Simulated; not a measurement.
# Ba2Yb2As2, PBE: a self-consistent calculation at fixed positions

Program: an electronic-structure code (development build), plane waves with its own PAW datasets. The cell is a known structure type with other elements put in, then strained and with its atoms displaced. It was generated, and needn't be a real material.

## Input

Lengths are in Å, energies in eV and positions fractional. Keys for the starting density, mixing and convergence are left out.

```yaml
crystal:
  lattice:
    - [4.771881, -0.001512, -0.001841]
    - [-2.38725, 4.129388, -0.004198]
    - [-0.003371, -0.01082, 8.731426]
  atoms:
    - { symbol: Ba, position: [0.019541, 0.015275, 0.005582] }
    - { symbol: Ba, position: [0.002207, 0.98857, 0.51484] }
    - { symbol: Yb, position: [0.349625, 0.690403, 0.754048] }
    - { symbol: Yb, position: [0.693559, 0.360877, 0.240742] }
    - { symbol: As, position: [0.341429, 0.634355, 0.243643] }
    - { symbol: As, position: [0.684887, 0.350674, 0.748292] }
kpoints:
  mp_grid: { grid: [4, 4, 2], shift: [0.5, 0.5, 0.0] }
magnetization:
  spin_polarized: false
scf:
  occupations: { method: fermi_dirac }
  lower_state_search: "off"
hamiltonian:
  pseudopotentials: { kind: paw }
  xc: pbe
basis:
  ecutwfc: 420
```

## Result

- Free energy: -49205.0539 eV per cell, -8200.8423 eV per atom (its zero depends on the PAW datasets)
- Energy extrapolated to zero smearing: -49204.9514 eV per cell
- Valence electrons: 98
- k-points at the start of the run: 16
- Spin: not polarised

Electrons near each atom are the smooth valence density's integral over a sphere (radii in Å: Ba 1.40, Yb 1.40, As 1.40). The spheres may overlap, only waves up to 11 Å⁻¹ are summed, and the values aren't ionic charges.

| Atom | Electrons |
|---|---|
| Ba 1 | 7.46 |
| Ba 2 | 7.44 |
| Yb 3 | 22.24 |
| Yb 4 | 22.25 |
| As 5 | 14.23 |
| As 6 | 14.21 |

Long-wave Fourier components of the smooth valence density, as its integral over the cell times exp(-iG·r), in electrons:

| h k l | d, Å | Re | Im |
|---|---|---|---|
| 0 0 1 | 8.731 | 2.35 | 0.54 |
| 0 0 2 | 4.366 | -52.4 | -4.01 |
| 1 -1 0 | 4.133 | -18.3 | 0.11 |
| 1 0 0 | 4.130 | -18.4 | 2.64 |
| 0 1 0 | 4.129 | -23.7 | 2.30 |
| 1 0 -1 | 3.736 | -12.7 | 2.06 |
| 1 -1 1 | 3.736 | -11.1 | -3.03 |
| 0 1 -1 | 3.736 | 12.2 | -6.97 |
| 1 -1 -1 | 3.735 | 9.51 | 3.60 |
| 1 0 1 | 3.731 | 11.0 | -2.83 |
| 0 1 1 | 3.729 | -14.4 | 5.45 |
| 0 1 -2 | 3.003 | 37.7 | -2.97 |
| 1 0 -2 | 3.003 | 29.5 | -3.13 |
| 1 -1 2 | 3.002 | 29.6 | -1.04 |

This state isn't known to be the ground state.
